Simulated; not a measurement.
# CuCd2P2O8, PBE: a self-consistent calculation at fixed positions

Program: an electronic-structure code (development build), plane waves with its own PAW datasets. The cell is disordered. It was generated, and needn't be a real material.

## Input

Lengths are in Å, energies in eV and positions fractional. Keys for the starting density, mixing and convergence are left out.

```yaml
crystal:
  lattice:
    - [5.124004, -0.132007, -0.522976]
    - [0.953798, 5.971975, -0.936625]
    - [-0.299793, 0.172722, 5.66196]
  atoms:
    - { symbol: Cu, position: [0.098552, 0.204134, 0.367073] }
    - { symbol: Cd, position: [0.241918, 0.23582, 0.901001] }
    - { symbol: Cd, position: [0.199395, 0.712847, 0.172898] }
    - { symbol: P, position: [0.324548, 0.550597, 0.627533] }
    - { symbol: P, position: [0.632434, 0.03117, 0.238295] }
    - { symbol: O, position: [0.902397, 0.535717, 0.679667] }
    - { symbol: O, position: [0.651228, 0.672621, 0.901315] }
    - { symbol: O, position: [0.702923, 0.973862, 0.8726] }
    - { symbol: O, position: [0.187127, 0.8948, 0.611216] }
    - { symbol: O, position: [0.8589, 0.071467, 0.633489] }
    - { symbol: O, position: [0.492394, 0.02288, 0.577053] }
    - { symbol: O, position: [0.664461, 0.332222, 0.504395] }
    - { symbol: O, position: [0.811672, 0.450899, 0.112792] }
kpoints:
  mp_grid: { grid: [4, 3, 3], shift: [0.5, 0.5, 0.0] }
magnetization:
  spin_polarized: false
scf:
  occupations: { method: fermi_dirac }
  lower_state_search: "off"
hamiltonian:
  pseudopotentials: { kind: paw }
  xc: pbe
basis:
  ecutwfc: 420
```

## Result

- Free energy: -29154.7407 eV per cell, -2242.6724 eV per atom (its zero depends on the PAW datasets)
- Energy extrapolated to zero smearing: -29154.6093 eV per cell
- Valence electrons: 117
- k-points at the start of the run: 18
- Spin: not polarised

Electrons near each atom are the smooth valence density's integral over a sphere (radii in Å: Cu 1.40, Cd 1.40, P 1.39, O 0.95). The spheres may overlap, only waves up to 11 Å⁻¹ are summed, and the values aren't ionic charges.

| Atom | Electrons |
|---|---|
| Cu 1 | 18.14 |
| Cd 2 | 18.55 |
| Cd 3 | 18.46 |
| P 4 | 4.13 |
| P 5 | 4.08 |
| O 6 | 5.30 |
| O 7 | 5.25 |
| O 8 | 5.33 |
| O 9 | 5.39 |
| O 10 | 5.33 |
| O 11 | 5.36 |
| O 12 | 5.34 |
| O 13 | 5.28 |

Long-wave Fourier components of the smooth valence density, as the integral over the cell of the density times exp(-iG·r), in electrons:

| h k l | d, Å | Re | Im |
|---|---|---|---|
| 0 1 0 | 6.017 | 6.68 | -16.1 |
| 0 0 1 | 5.569 | 0.44 | -0.45 |
| 1 0 0 | 5.048 | 15.5 | -22.3 |
| 0 1 -1 | 4.335 | -14.9 | 5.60 |
| 1 1 0 | 4.137 | -7.64 | -11.8 |
| 1 0 -1 | 4.028 | 7.07 | 5.92 |
| 0 1 1 | 3.878 | -4.70 | 15.8 |
| 1 1 -1 | 3.671 | -7.83 | 24.0 |
| 1 -1 0 | 3.645 | 1.40 | 4.32 |
| 1 0 1 | 3.507 | -17.7 | -16.7 |
| 1 -1 -1 | 3.096 | 1.94 | -12.9 |
| 1 1 1 | 3.055 | -15.1 | -8.14 |
| 0 2 0 | 3.009 | -19.8 | -15.9 |
| 1 -1 1 | 3.006 | 7.91 | 11.1 |

This state isn't known to be the ground state.
